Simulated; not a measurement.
# CsCl, r2SCAN: a self-consistent calculation at fixed positions

Program: an electronic-structure code (development build), plane waves with its own PAW datasets. The cell is a known structure type with other elements put in, at an estimated volume. It was generated, and needn't be a real material.

## Input

Lengths are in Å, energies in eV and positions fractional. Keys for the starting density, mixing and convergence are left out.

```yaml
crystal:
  lattice:
    - [3.760738, 0.0, 0.0]
    - [0.0, 3.760738, 0.0]
    - [0.0, 0.0, 3.760738]
  atoms:
    - { symbol: Cs, position: [0.0, 0.0, 0.0] }
    - { symbol: Cl, position: [0.5, 0.5, 0.5] }
kpoints:
  mp_grid: { grid: [5, 5, 5], shift: [0.0, 0.0, 0.0] }
magnetization:
  spin_polarized: false
scf:
  occupations: { method: cold, width: 0.0149 }
  lower_state_search: "off"
hamiltonian:
  pseudopotentials: { kind: paw }
  xc: r2scan
basis:
  ecutwfc: 500
```

## Result

- Free energy: -6773.4790 eV per cell, -3386.7395 eV per atom (its zero depends on the PAW datasets)
- Energy extrapolated to zero smearing: -6773.4790 eV per cell
- Valence electrons: 16
- k-points at the start of the run: 10
- Spin: not polarised

Electrons near each atom are the smooth valence density's integral over a sphere (radii in Å: Cs 1.40, Cl 1.28). The spheres may overlap, only waves up to 11 Å⁻¹ are summed, and the values aren't ionic charges.

| Atom | Electrons |
|---|---|
| Cs 1 | 6.75 |
| Cl 2 | 6.31 |

Long-wave Fourier components of the smooth valence density, as its integral over the cell times exp(-iG·r), in electrons:

| h k l | d, Å | Re | Im |
|---|---|---|---|
| 0 0 1 | 3.761 | -0.32 | 0.00 |
| 0 1 0 | 3.761 | -0.32 | 0.00 |
| 1 0 0 | 3.761 | -0.32 | 0.00 |
| 0 1 1 | 2.659 | 5.17 | 0.00 |
| 0 1 -1 | 2.659 | 5.17 | 0.00 |
| 1 0 1 | 2.659 | 5.17 | 0.00 |
| 1 0 -1 | 2.659 | 5.17 | 0.00 |
| 1 1 0 | 2.659 | 5.17 | 0.00 |
| 1 -1 0 | 2.659 | 5.17 | 0.00 |
| 1 1 1 | 2.171 | -0.73 | 0.00 |
| 1 1 -1 | 2.171 | -0.73 | 0.00 |
| 1 -1 1 | 2.171 | -0.73 | 0.00 |
| 1 -1 -1 | 2.171 | -0.73 | 0.00 |
| 0 0 2 | 1.880 | 1.38 | 0.00 |

This state isn't known to be the ground state.
